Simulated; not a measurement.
# YAl3, HSE06: a self-consistent calculation at fixed positions

Program: an electronic-structure code (development build), plane waves with its own PAW datasets. The cell is a known structure type with other elements put in, at an estimated volume. It was generated, and needn't be a real material.

## Input

Lengths are in Å, energies in eV and positions fractional. Keys for the starting density, mixing and convergence are left out.

```yaml
crystal:
  lattice:
    - [4.086975, 0.0, 0.0]
    - [0.0, 4.086975, 0.0]
    - [0.0, 0.0, 4.086975]
  atoms:
    - { symbol: "Y", position: [0.0, 0.0, 0.0] }
    - { symbol: Al, position: [0.0, 0.5, 0.5] }
    - { symbol: Al, position: [0.5, 0.0, 0.5] }
    - { symbol: Al, position: [0.5, 0.5, 0.0] }
kpoints:
  mp_grid: { grid: [3, 3, 3], shift: [0, 0, 0] }
magnetization:
  spin_polarized: false
scf:
  occupations: { method: cold, width: 0.0107 }
hamiltonian:
  pseudopotentials: { kind: paw }
  xc: hse06
basis:
  ecutwfc: 420
```

## Result

The hybrid ran on the mesh above. Its free energy and density were then corrected to a 5×5×5 mesh, by adding the change that a PBE run showed between the two meshes.

- Free energy: -5466.2609 eV per cell, -1366.5652 eV per atom (its zero depends on the PAW datasets)
- Valence electrons: 20
- k-points at the start of the run: 4
- Spin: not polarised

Electrons near each atom are the smooth valence density's integral over a sphere (radii in Å: Y 1.40, Al 1.40). The spheres may overlap, only waves up to 11 Å⁻¹ are summed, and the values aren't ionic charges.

| Atom | Electrons |
|---|---|
| Y 1 | 9.28 |
| Al 2 | 2.24 |
| Al 3 | 2.24 |
| Al 4 | 2.24 |

Long-wave Fourier components of the smooth valence density, as its integral over the cell times exp(-iG·r), in electrons:

| h k l | d, Å | Re | Im |
|---|---|---|---|
| 0 0 1 | 4.087 | 5.92 | 0.00 |
| 0 1 0 | 4.087 | 5.92 | 0.00 |
| 1 0 0 | 4.087 | 5.92 | 0.00 |
| 0 1 1 | 2.890 | 4.58 | 0.00 |
| 0 1 -1 | 2.890 | 4.58 | 0.00 |
| 1 0 1 | 2.890 | 4.58 | 0.00 |
| 1 0 -1 | 2.890 | 4.58 | 0.00 |
| 1 1 0 | 2.890 | 4.58 | 0.00 |
| 1 -1 0 | 2.890 | 4.58 | 0.00 |
| 1 1 1 | 2.360 | 3.83 | 0.00 |
| 1 1 -1 | 2.360 | 3.83 | 0.00 |
| 1 -1 1 | 2.360 | 3.83 | 0.00 |
| 1 -1 -1 | 2.360 | 3.83 | 0.00 |
| 0 0 2 | 2.043 | 2.51 | 0.00 |

This state isn't known to be the ground state.
